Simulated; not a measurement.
# PbS, r2SCAN: a self-consistent calculation at fixed positions

Program: an electronic-structure code (development build), plane waves with its own PAW datasets. The cell is a known structure type with other elements put in, at an estimated volume. It was generated, and needn't be a real material.

## Input

Lengths are in Å, energies in eV and positions fractional. Keys for the starting density, mixing and convergence are left out.

```yaml
crystal:
  lattice:
    - [0.0, 2.949836, 2.949836]
    - [2.949836, 0.0, 2.949836]
    - [2.949836, 2.949836, 0.0]
  atoms:
    - { symbol: Pb, position: [0.0, 0.0, 0.0], spin: 0.5 }
    - { symbol: S, position: [0.5, 0.5, 0.5], spin: 0.5 }
kpoints:
  mp_grid: { grid: [5, 5, 5], shift: [0.0, 0.0, 0.0] }
magnetization:
  spin_polarized: true
scf:
  occupations: { method: fermi_dirac, width: 0.058 }
hamiltonian:
  pseudopotentials: { kind: paw }
  xc: r2scan
basis:
  ecutwfc: 500
total_charge: -1.0
```

## Result

- Free energy: -12817.7172 eV per cell, -6408.8586 eV per atom (its zero depends on the PAW datasets)
- Energy extrapolated to zero smearing: -12817.7064 eV per cell
- Valence electrons: 21
- k-points at the start of the run: 10
- Spin: collinear, with every site's spin moment under 0.01 μB

Electrons near each atom are the smooth valence density's integral over a sphere (radii in Å: Pb 1.40, S 1.32). The spheres may overlap, only waves up to 11 Å⁻¹ are summed, and the values aren't ionic charges.

| Atom | Electrons |
|---|---|
| Pb 1 | 12.17 |
| S 2 | 5.45 |

Long-wave Fourier components of the smooth valence density, as its integral over the cell times exp(-iG·r), in electrons:

| h k l | d, Å | Re | Im |
|---|---|---|---|
| 0 0 1 | 3.406 | 5.20 | 0.00 |
| 0 1 0 | 3.406 | 5.20 | 0.00 |
| 1 0 0 | 3.406 | 5.20 | 0.00 |
| 1 1 1 | 3.406 | 5.20 | 0.00 |
| 0 1 1 | 2.950 | 9.97 | 0.00 |
| 1 0 1 | 2.950 | 9.97 | 0.00 |
| 1 1 0 | 2.950 | 9.97 | 0.00 |
| 0 1 -1 | 2.086 | 5.55 | 0.00 |
| 1 0 -1 | 2.086 | 5.55 | 0.00 |
| 1 1 2 | 2.086 | 5.55 | 0.00 |
| 1 2 1 | 2.086 | 5.55 | 0.00 |
| 1 -1 0 | 2.086 | 5.55 | 0.00 |
| 2 1 1 | 2.086 | 5.55 | 0.00 |
| 0 1 2 | 1.779 | 3.04 | 0.00 |

This state isn't known to be the ground state.
